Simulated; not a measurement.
# Sn2K2, r2SCAN: a self-consistent calculation at fixed positions

Program: an electronic-structure code (development build), plane waves with its own PAW datasets. The cell is a known structure type with other elements put in, then strained and with its atoms displaced. It was generated, and needn't be a real material.

## Input

Lengths are in Å, energies in eV and positions fractional. Keys for the starting density, mixing and convergence are left out.

```yaml
crystal:
  lattice:
    - [5.411287, 0.000801, 0.009906]
    - [2.704702, -6.283291, -0.011817]
    - [-0.008675, -0.012492, -4.668898]
  atoms:
    - { symbol: Sn, position: [0.476287, 0.167876, 0.731208] }
    - { symbol: Sn, position: [0.657706, 0.806043, 0.268778] }
    - { symbol: K, position: [0.193257, 0.730245, 0.784506] }
    - { symbol: K, position: [0.882938, 0.29729, 0.267592] }
kpoints:
  mp_grid: { grid: [4, 3, 4], shift: [0.0, 0.5, 0.5] }
magnetization:
  spin_polarized: false
scf:
  occupations: { method: fermi_dirac }
  lower_state_search: "off"
hamiltonian:
  pseudopotentials: { kind: paw }
  xc: r2scan
basis:
  ecutwfc: 500
```

## Result

- Free energy: -15162.5791 eV per cell, -3790.6448 eV per atom (its zero depends on the PAW datasets)
- Energy extrapolated to zero smearing: -15162.5377 eV per cell
- Valence electrons: 46
- k-points at the start of the run: 24
- Spin: not polarised

Electrons near each atom are the smooth valence density's integral over a sphere (radii in Å: Sn 1.40, K 1.40). The spheres may overlap, only waves up to 11 Å⁻¹ are summed, and the values aren't ionic charges.

| Atom | Electrons |
|---|---|
| Sn 1 | 12.12 |
| Sn 2 | 12.14 |
| K 3 | 7.84 |
| K 4 | 7.85 |

Long-wave Fourier components of the smooth valence density, as its integral over the cell times exp(-iG·r), in electrons:

| h k l | d, Å | Re | Im |
|---|---|---|---|
| 0 1 0 | 6.284 | 7.11 | 1.12 |
| 1 0 0 | 4.971 | -9.76 | 5.91 |
| 1 1 0 | 4.970 | -8.84 | 3.26 |
| 0 0 1 | 4.669 | -1.87 | -0.12 |
| 0 1 1 | 3.757 | 4.91 | 4.26 |
| 0 1 -1 | 3.738 | -6.74 | -0.60 |
| 1 0 -1 | 3.412 | -16.1 | 3.93 |
| 1 1 -1 | 3.405 | 19.1 | -5.18 |
| 1 1 1 | 3.401 | -14.2 | 6.21 |
| 1 0 1 | 3.394 | 19.2 | -8.42 |
| 1 -1 0 | 3.313 | -7.86 | 0.37 |
| 1 2 0 | 3.312 | -6.19 | 3.11 |
| 0 2 0 | 3.142 | -20.2 | -0.14 |
| 1 -1 -1 | 2.710 | -16.7 | 7.04 |

This state isn't known to be the ground state.
